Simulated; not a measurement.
# VN, a composed functional: a self-consistent calculation at fixed positions

Program: an electronic-structure code (development build), plane waves with its own PAW datasets. The cell is strained, with displaced atoms. It was generated, and needn't be a real material.

## Input

Lengths are in Å, energies in eV and positions fractional. Keys for the starting density, mixing and convergence are left out.

```yaml
crystal:
  lattice:
    - [-0.049991, 2.013114, 1.982886]
    - [2.067912, -0.038825, 1.971721]
    - [2.104126, 2.038163, -0.07504]
  atoms:
    - { symbol: V, position: [0.508153, 0.495826, 0.507355], spin: 2.0 }
    - { symbol: "N", position: [0.981016, 0.007495, 0.013937], spin: 0.0 }
kpoints:
  mp_grid: { grid: [7, 7, 7], shift: [0, 0, 0] }
magnetization:
  spin_polarized: true
scf:
  occupations: { method: fermi_dirac, width: 0.013 }
hamiltonian:
  pseudopotentials: { kind: paw }
  xc: { exchange: pbesol, correlation: pbesol, exx: { coeff: 0.449 } }
basis:
  ecutwfc: 420
```

## Result

- Free energy: -3281.8355 eV per cell, -1640.9177 eV per atom (its zero depends on the PAW datasets)
- Energy extrapolated to zero smearing: -3281.8355 eV per cell
- Valence electrons: 18
- k-points at the start of the run: 172
- Spin: collinear
- Total spin moment of the cell: about 2.0 μB

Electrons near each atom are the smooth valence density's integral over a sphere (radii in Å: V 1.40, N 1.02). The spheres may overlap, only waves up to 11 Å⁻¹ are summed, and the values aren't ionic charges. The spin moments are the program's own, from other spheres that don't overlap.

| Atom | Electrons | Spin moment, μB |
|---|---|---|
| V 1 | 13.07 | 1.51 |
| N 2 | 5.23 | 0.07 |

Long-wave Fourier components of the smooth valence density, as its integral over the cell times exp(-iG·r), in electrons:

| h k l | d, Å | Re | Im |
|---|---|---|---|
| 0 0 1 | 2.427 | -4.19 | 0.07 |
| 1 0 0 | 2.385 | -4.08 | 0.70 |
| 0 1 0 | 2.371 | -4.05 | -0.31 |
| 1 1 1 | 2.310 | -3.98 | 0.44 |
| 0 1 1 | 2.110 | 8.35 | -0.44 |
| 1 0 1 | 2.044 | 8.03 | -0.49 |
| 1 1 0 | 2.013 | 7.90 | 0.02 |
| 1 0 -1 | 1.488 | 4.77 | 0.20 |
| 1 -1 0 | 1.474 | 4.43 | -0.10 |
| 1 1 2 | 1.462 | 4.63 | -0.53 |
| 0 1 -1 | 1.458 | 4.54 | 0.30 |
| 1 2 1 | 1.427 | 4.15 | -0.20 |
| 2 1 1 | 1.412 | 4.04 | -0.30 |
| 0 1 2 | 1.279 | -2.13 | 0.06 |

This state isn't known to be the ground state.
